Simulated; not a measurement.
# VCl2, HSE06: a self-consistent calculation at fixed positions

Program: an electronic-structure code (development build), plane waves with its own PAW datasets. The cell is strained, with displaced atoms. It was generated, and needn't be a real material.

## Input

Lengths are in Å, energies in eV and positions fractional. Keys for the starting density, mixing and convergence are left out.

```yaml
crystal:
  lattice:
    - [1.803687, 3.109299, 0.01338]
    - [-1.790985, 3.101965, -0.00826]
    - [0.035045, 0.004788, 6.04463]
  atoms:
    - { symbol: V, position: [0.040298, 0.988683, 0.011075] }
    - { symbol: Cl, position: [0.366549, 0.360936, 0.233901] }
    - { symbol: Cl, position: [0.662937, 0.75687, 0.784763] }
kpoints:
  mp_grid: { grid: [4, 4, 2], shift: [0, 0, 0] }
magnetization:
  spin_polarized: false
scf:
  occupations: { method: fermi_dirac }
hamiltonian:
  pseudopotentials: { kind: paw }
  xc: hse06
basis:
  ecutwfc: 420
```

## Result

The hybrid ran on the mesh above. Its free energy and density were then corrected to a 6×6×3 mesh, by adding the change that a PBE run showed between the two meshes.

- Free energy: -5073.7944 eV per cell, -1691.2648 eV per atom (its zero depends on the PAW datasets)
- Valence electrons: 27
- k-points at the start of the run: 20
- Spin: not polarised

Electrons near each atom are the smooth valence density's integral over a sphere (radii in Å: V 1.40, Cl 1.28). The spheres may overlap, only waves up to 11 Å⁻¹ are summed, and the values aren't ionic charges.

| Atom | Electrons |
|---|---|
| V 1 | 12.04 |
| Cl 2 | 6.31 |
| Cl 3 | 6.32 |

Long-wave Fourier components of the smooth valence density, as the integral over the cell of the density times exp(-iG·r), in electrons:

| h k l | d, Å | Re | Im |
|---|---|---|---|
| 0 0 1 | 6.044 | 13.2 | -0.89 |
| 1 0 0 | 3.117 | 3.80 | -1.72 |
| 1 1 0 | 3.106 | 4.57 | 0.35 |
| 0 1 0 | 3.106 | 6.29 | 1.49 |
| 0 0 2 | 3.022 | 1.71 | -0.39 |
| 1 0 1 | 2.783 | 1.92 | -1.68 |
| 0 1 -1 | 2.773 | 13.0 | -0.54 |
| 1 1 1 | 2.764 | 11.4 | -4.13 |
| 1 1 -1 | 2.760 | 2.61 | 1.37 |
| 1 0 -1 | 2.758 | 11.9 | -1.57 |
| 0 1 1 | 2.752 | 2.39 | 2.59 |
| 1 0 2 | 2.182 | 6.92 | -2.66 |
| 0 1 -2 | 2.176 | 8.36 | 0.75 |
| 1 1 2 | 2.168 | 8.46 | -3.59 |

A later search on this cell and these settings reached a state 64 meV per atom lower, so the state above isn't the ground state.
